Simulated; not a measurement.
# Bi2Na6, PBEsol with spin-orbit coupling: a self-consistent calculation at fixed positions

Program: an electronic-structure code (development build), plane waves with its own PAW datasets. The cell is strained, with displaced atoms. It was generated, and needn't be a real material.

## Input

Lengths are in Å, energies in eV and positions fractional. Keys for the starting density, mixing and convergence are left out.

```yaml
crystal:
  lattice:
    - [5.606845, 0.030476, 0.16499]
    - [-2.777029, 4.744247, 0.05194]
    - [0.292397, 0.275103, 9.626637]
  atoms:
    - { symbol: Bi, position: [0.342995, 0.668818, 0.251739] }
    - { symbol: Bi, position: [0.673041, 0.334198, 0.74696] }
    - { symbol: Na, position: [0.001585, 0.992639, 0.254424] }
    - { symbol: Na, position: [0.024661, 0.008756, 0.750028] }
    - { symbol: Na, position: [0.330213, 0.670476, 0.588317] }
    - { symbol: Na, position: [0.693769, 0.354629, 0.087428] }
    - { symbol: Na, position: [0.345915, 0.669274, 0.925623] }
    - { symbol: Na, position: [0.650263, 0.326557, 0.409933] }
kpoints:
  mp_grid: { grid: [4, 4, 2], shift: [0.0, 0.0, 0.5] }
magnetization:
  noncollinear: true
  spin_orbit: true
scf:
  occupations: { method: fermi_dirac }
hamiltonian:
  pseudopotentials: { kind: paw_fr }
  xc: pbesol
basis:
  ecutwfc: 420
```

## Result

- Free energy: -33424.0507 eV per cell, -4178.0063 eV per atom (its zero depends on the PAW datasets)
- Energy extrapolated to zero smearing: -33424.0408 eV per cell
- Valence electrons: 84
- k-points at the start of the run: 16
- Spin: spinor wavefunctions, with every site's spin moment under 0.01 μB

Electrons near each atom are the smooth valence density's integral over a sphere (radii in Å: Bi 1.40, Na 1.40). The spheres may overlap, only waves up to 11 Å⁻¹ are summed, and the values aren't ionic charges.

| Atom | Electrons |
|---|---|
| Bi 1 | 12.96 |
| Bi 2 | 12.95 |
| Na 3 | 8.25 |
| Na 4 | 8.25 |
| Na 5 | 8.23 |
| Na 6 | 8.22 |
| Na 7 | 8.23 |
| Na 8 | 8.23 |

Long-wave Fourier components of the smooth valence density, as its integral over the cell times exp(-iG·r), in electrons:

| h k l | d, Å | Re | Im |
|---|---|---|---|
| 0 0 1 | 9.602 | -0.22 | -0.68 |
| 1 0 0 | 4.842 | -11.8 | -0.29 |
| 1 -1 0 | 4.807 | -11.2 | -0.74 |
| 0 0 2 | 4.801 | -23.8 | -0.35 |
| 0 1 0 | 4.754 | -11.8 | 0.61 |
| 1 0 1 | 4.470 | -4.07 | 1.63 |
| 0 1 1 | 4.359 | 5.47 | 1.41 |
| 1 -1 1 | 4.338 | 5.87 | 0.40 |
| 1 -1 -1 | 4.260 | -6.03 | 1.47 |
| 1 0 -1 | 4.191 | 4.93 | 0.11 |
| 0 1 -1 | 4.168 | -7.44 | 0.32 |
| 1 0 2 | 3.555 | -10.9 | -1.36 |
| 0 1 2 | 3.477 | -11.0 | 2.80 |
| 1 -1 2 | 3.436 | -11.3 | 3.53 |

This state isn't known to be the ground state.
